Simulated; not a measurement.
# Na2Cr2S4Si2Ca2, PBE: a self-consistent calculation at fixed positions

Program: an electronic-structure code (development build), plane waves with its own PAW datasets. The cell is a stack of two films. It was generated, and needn't be a real material.

## Input

Lengths are in Å, energies in eV and positions fractional. Keys for the starting density, mixing and convergence are left out.

```yaml
crystal:
  lattice:
    - [5.608355, 0.016713, -0.017762]
    - [-0.4667, -3.593823, -0.011736]
    - [-0.038972, 0.044919, 12.31069]
  atoms:
    - { symbol: Na, position: [0.402731, 0.220984, 0.154516] }
    - { symbol: Na, position: [0.365912, 0.757922, 0.444433] }
    - { symbol: Cr, position: [0.023435, 0.533916, 0.037739] }
    - { symbol: Cr, position: [0.902836, 0.001524, 0.306188] }
    - { symbol: S, position: [0.712786, 0.984324, 0.129436] }
    - { symbol: S, position: [0.664062, 0.503857, 0.362834] }
    - { symbol: S, position: [0.064621, 0.569369, 0.214316] }
    - { symbol: S, position: [0.960439, 0.046981, 0.485737] }
    - { symbol: Si, position: [0.674111, 0.561917, 0.83893] }
    - { symbol: Si, position: [0.575356, 0.105705, 0.734649] }
    - { symbol: Ca, position: [0.149116, 0.538921, 0.667651] }
    - { symbol: Ca, position: [0.132476, 0.132982, 0.862531] }
kpoints:
  mp_grid: { grid: [3, 5, 2], shift: [0.0, 0.0, 0.5] }
magnetization:
  spin_polarized: false
scf:
  occupations: { method: fermi_dirac }
  lower_state_search: "off"
hamiltonian:
  pseudopotentials: { kind: paw }
  xc: pbe
basis:
  ecutwfc: 420
```

## Result

- Free energy: -18240.0223 eV per cell, -1520.0019 eV per atom (its zero depends on the PAW datasets)
- Energy extrapolated to zero smearing: -18239.8017 eV per cell
- Valence electrons: 98
- k-points at the start of the run: 15
- Spin: not polarised

Electrons near each atom are the smooth valence density's integral over a sphere (radii in Å: Na 1.40, Cr 1.40, S 1.32, Si 1.40, Ca 1.40). The spheres may overlap, only waves up to 11 Å⁻¹ are summed, and the values aren't ionic charges.

| Atom | Electrons |
|---|---|
| Na 1 | 8.80 |
| Na 2 | 8.50 |
| Cr 3 | 13.17 |
| Cr 4 | 13.84 |
| S 5 | 5.33 |
| S 6 | 5.44 |
| S 7 | 5.59 |
| S 8 | 5.32 |
| Si 9 | 3.39 |
| Si 10 | 3.47 |
| Ca 11 | 8.48 |
| Ca 12 | 8.65 |

Long-wave Fourier components of the smooth valence density, as its integral over the cell times exp(-iG·r), in electrons:

| h k l | d, Å | Re | Im |
|---|---|---|---|
| 0 0 1 | 12.310 | 4.12 | -18.4 |
| 0 0 2 | 6.155 | -5.43 | 1.98 |
| 1 0 0 | 5.559 | 22.1 | -5.93 |
| 1 0 -1 | 5.080 | -4.09 | 0.34 |
| 1 0 1 | 5.053 | 18.8 | -3.75 |
| 1 0 -2 | 4.141 | 8.50 | -7.45 |
| 1 0 2 | 4.111 | -5.01 | -3.33 |
| 0 0 3 | 4.103 | 0.69 | -10.8 |
| 0 1 0 | 3.592 | -0.03 | -0.60 |
| 0 1 -1 | 3.455 | -8.68 | -2.62 |
| 0 1 1 | 3.442 | -5.92 | -17.9 |
| 1 0 -3 | 3.313 | 19.1 | -0.70 |
| 1 0 3 | 3.290 | 15.2 | 17.0 |
| 1 -1 0 | 3.217 | -2.37 | 7.48 |

This state isn't known to be the ground state.
